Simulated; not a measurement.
# YGe2Al2, HSE06: a self-consistent calculation at fixed positions

Program: an electronic-structure code (development build), plane waves with its own PAW datasets. The cell matches entry 1537030 of the Crystallography Open Database, at 0.973 times its volume per atom.

## Input

Lengths are in Å, energies in eV and positions fractional. Keys for the starting density, mixing and convergence are left out.

```yaml
crystal:
  lattice:
    - [4.166182, 0.0, 0.0]
    - [-2.083091, 3.608023, 0.0]
    - [0.0, 0.0, 6.637159]
  atoms:
    - { symbol: "Y", position: [0.0, 0.0, 0.0] }
    - { symbol: Ge, position: [0.3333, 0.6667, 0.2573] }
    - { symbol: Ge, position: [0.6667, 0.3333, 0.7427] }
    - { symbol: Al, position: [0.3333, 0.6667, 0.642] }
    - { symbol: Al, position: [0.6667, 0.3333, 0.358] }
kpoints:
  mp_grid: { grid: [3, 3, 2], shift: [0, 0, 0] }
magnetization:
  spin_polarized: false
scf:
  occupations: { method: gaussian, width: 0.0174 }
hamiltonian:
  pseudopotentials: { kind: paw }
  xc: hse06
basis:
  ecutwfc: 420
```

## Result

The hybrid ran on the mesh above. Its free energy and density were then corrected to a 5×5×3 mesh, by adding the change that a PBE run showed between the two meshes.

- Free energy: -13520.9054 eV per cell, -2704.1811 eV per atom (its zero depends on the PAW datasets)
- Valence electrons: 45
- k-points at the start of the run: 8
- Spin: not polarised

Electrons near each atom are the smooth valence density's integral over a sphere (radii in Å: Y 1.40, Ge 1.40, Al 1.40). The spheres may overlap, only waves up to 11 Å⁻¹ are summed, and the values aren't ionic charges.

| Atom | Electrons |
|---|---|
| Y 1 | 8.83 |
| Ge 2 | 13.34 |
| Ge 3 | 13.34 |
| Al 4 | 2.25 |
| Al 5 | 2.25 |

Long-wave Fourier components of the smooth valence density, as its integral over the cell times exp(-iG·r), in electrons:

| h k l | d, Å | Re | Im |
|---|---|---|---|
| 0 0 1 | 6.637 | 5.23 | 0.00 |
| 0 1 0 | 3.608 | -5.34 | 0.00 |
| 1 0 0 | 3.608 | -5.34 | 0.00 |
| 1 -1 0 | 3.608 | -5.38 | 0.00 |
| 0 0 2 | 3.319 | -15.1 | 0.00 |
| 0 1 1 | 3.170 | 22.9 | 0.00 |
| 0 1 -1 | 3.170 | -10.2 | 0.00 |
| 1 0 1 | 3.170 | -10.2 | 0.00 |
| 1 0 -1 | 3.170 | 22.9 | 0.00 |
| 1 -1 1 | 3.170 | 23.0 | 0.00 |
| 1 -1 -1 | 3.170 | -10.2 | 0.00 |
| 0 1 2 | 2.442 | 11.2 | 0.00 |
| 0 1 -2 | 2.442 | 13.7 | 0.00 |
| 1 0 2 | 2.442 | 13.7 | 0.00 |

This state isn't known to be the ground state.
